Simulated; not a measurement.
# Ir6Hf2B8, r2SCAN: a self-consistent calculation at fixed positions

Program: an electronic-structure code (development build), plane waves with its own PAW datasets. The cell is a slab in vacuum. It was generated, and needn't be a real material.

## Input

Lengths are in Å, energies in eV and positions fractional. Keys for the starting density, mixing and convergence are left out.

```yaml
crystal:
  lattice:
    - [7.51911, 0.0, 0.0]
    - [3.391773, -9.334039, 0.0]
    - [0.0, 0.0, 14.296045]
  atoms:
    - { symbol: Ir, position: [0.033406, 0.75026, 0.046962] }
    - { symbol: Ir, position: [0.725468, 0.990363, 0.046087] }
    - { symbol: Ir, position: [0.663683, 0.277766, 0.0302] }
    - { symbol: Ir, position: [0.869646, 0.453575, 0.079148] }
    - { symbol: Ir, position: [0.215666, 0.197535, 0.077783] }
    - { symbol: Ir, position: [0.260961, 0.914202, 0.100023] }
    - { symbol: Hf, position: [0.285459, 0.441047, 0.082637] }
    - { symbol: Hf, position: [0.647481, 0.737661, 0.048358] }
    - { symbol: B, position: [0.959798, 0.095303, 0.054575] }
    - { symbol: B, position: [0.910858, 0.240137, 0.141167] }
    - { symbol: B, position: [0.367469, 0.680693, 0.087417] }
    - { symbol: B, position: [0.853956, 0.853911, 0.147587] }
    - { symbol: B, position: [0.527313, 0.183229, 0.086627] }
    - { symbol: B, position: [0.577798, 0.500798, 0.036562] }
    - { symbol: B, position: [0.967208, 0.625293, 0.137853] }
    - { symbol: B, position: [0.419679, 0.998139, 0.029194] }
kpoints:
  mp_grid: { grid: [3, 2, 1], shift: [0.0, 0.0, 0.0] }
magnetization:
  spin_polarized: false
scf:
  occupations: { method: cold, width: 0.0118 }
  lower_state_search: "off"
hamiltonian:
  pseudopotentials: { kind: paw }
  xc: r2scan
basis:
  ecutwfc: 500
```

## Result

- Free energy: -104395.8175 eV per cell, -6524.7386 eV per atom (its zero depends on the PAW datasets)
- Energy extrapolated to zero smearing: -104395.8169 eV per cell
- Valence electrons: 178
- k-points at the start of the run: 4
- Spin: not polarised

Electrons near each atom are the smooth valence density's integral over a sphere (radii in Å: Ir 1.40, Hf 1.40, B 1.15). The spheres may overlap, only waves up to 11 Å⁻¹ are summed, and the values aren't ionic charges.

| Atom | Electrons |
|---|---|
| Ir 1 | 16.20 |
| Ir 2 | 16.29 |
| Ir 3 | 16.37 |
| Ir 4 | 15.97 |
| Ir 5 | 15.98 |
| Ir 6 | 16.03 |
| Hf 7 | 23.77 |
| Hf 8 | 23.85 |
| B 9 | 2.56 |
| B 10 | 2.54 |
| B 11 | 2.61 |
| B 12 | 2.89 |
| B 13 | 3.37 |
| B 14 | 2.81 |
| B 15 | 2.82 |
| B 16 | 2.92 |

Long-wave Fourier components of the smooth valence density, as the integral over the cell of the density times exp(-iG·r), in electrons:

| h k l | d, Å | Re | Im |
|---|---|---|---|
| 0 0 1 | 14.296 | 156 | -70.2 |
| 0 1 0 | 9.334 | -5.85 | 5.08 |
| 0 1 1 | 7.816 | -3.83 | 8.97 |
| 0 1 -1 | 7.816 | -6.00 | 0.87 |
| 0 0 2 | 7.148 | 100 | -113 |
| 1 0 0 | 7.067 | -2.05 | 4.96 |
| 1 1 0 | 6.877 | -17.2 | 7.87 |
| 1 0 1 | 6.335 | -12.0 | 4.53 |
| 1 0 -1 | 6.335 | 3.42 | 11.6 |
| 1 1 1 | 6.197 | -15.1 | 17.2 |
| 1 1 -1 | 6.197 | -14.4 | -0.39 |
| 0 1 2 | 5.675 | -0.34 | 12.2 |
| 0 1 -2 | 5.675 | -3.91 | -2.45 |
| 1 0 2 | 5.026 | -19.9 | 13.0 |

This state isn't known to be the ground state.
